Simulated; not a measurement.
# Pr4Tl2, PBE: a self-consistent calculation at fixed positions

Program: an electronic-structure code (development build), plane waves with its own PAW datasets. The cell is a known structure type with other elements put in, at an estimated volume. It was generated, and needn't be a real material.

## Input

Lengths are in Å, energies in eV and positions fractional. Keys for the starting density, mixing and convergence are left out.

```yaml
crystal:
  lattice:
    - [5.50864153, 0.0, 0.0]
    - [-2.75432077, 4.77062502, 0.0]
    - [0.0, 0.0, 6.86305995]
  atoms:
    - { symbol: Pr, position: [0.3333, 0.6667, 0.75], spin: 2.0 }
    - { symbol: Pr, position: [0.6666, 0.3333, 0.25], spin: 2.0 }
    - { symbol: Tl, position: [0.3333, 0.6667, 0.25] }
    - { symbol: Tl, position: [0.6666, 0.3333, 0.75] }
    - { symbol: Pr, position: [0.0, 0.0, 0.0], spin: 2.0 }
    - { symbol: Pr, position: [0.0, 0.0, 0.5], spin: 2.0 }
kpoints:
  mp_grid: { grid: [4, 4, 3], shift: [0.0, 0.0, 0.5] }
magnetization:
  spin_polarized: true
scf:
  occupations: { method: fermi_dirac, width: 0.0608 }
hamiltonian:
  pseudopotentials: { kind: paw }
  xc: pbe
basis:
  ecutwfc: 420
```

## Result

- Free energy: -50628.1263 eV per cell, -8438.0211 eV per atom (its zero depends on the PAW datasets)
- Energy extrapolated to zero smearing: -50627.9957 eV per cell
- Valence electrons: 78
- k-points at the start of the run: 26 (the crystal's symmetry wasn't imposed)
- Spin: collinear
- Total spin moment of the cell: about 10.4 μB

Electrons near each atom are the smooth valence density's integral over a sphere (radii in Å: Pr 1.40, Tl 1.40). The spheres may overlap, only waves up to 11 Å⁻¹ are summed, and the values aren't ionic charges. The spin moments are the program's own, from other spheres that don't overlap.

| Atom | Electrons | Spin moment, μB |
|---|---|---|
| Pr 1 | 10.49 | 2.28 |
| Pr 2 | 10.49 | 2.28 |
| Tl 3 | 11.44 | -0.04 |
| Tl 4 | 11.44 | -0.04 |
| Pr 5 | 10.49 | 2.48 |
| Pr 6 | 10.49 | 2.48 |

Long-wave Fourier components of the smooth valence density, as its integral over the cell times exp(-iG·r), in electrons:

| h k l | d, Å | Re | Im |
|---|---|---|---|
| 0 1 0 | 4.771 | -1.00 | 0.00 |
| 1 -1 0 | 4.771 | -1.01 | -0.01 |
| 1 0 0 | 4.771 | -1.01 | -0.01 |
| 0 1 1 | 3.917 | 2.08 | -0.02 |
| 0 1 -1 | 3.917 | -2.08 | -0.02 |
| 1 -1 1 | 3.917 | 2.08 | -0.02 |
| 1 -1 -1 | 3.917 | -2.08 | -0.02 |
| 1 0 1 | 3.917 | -2.08 | 0.02 |
| 1 0 -1 | 3.917 | 2.08 | 0.02 |
| 0 0 2 | 3.432 | -15.9 | -0.05 |
| 0 1 2 | 2.786 | 21.3 | 0.01 |
| 0 1 -2 | 2.786 | 21.3 | -0.01 |
| 1 -1 2 | 2.786 | 21.3 | 0.02 |
| 1 -1 -2 | 2.786 | 21.3 | -0.01 |

This state isn't known to be the ground state. An open f shell has many self-consistent states, and a run often ends in a higher one.
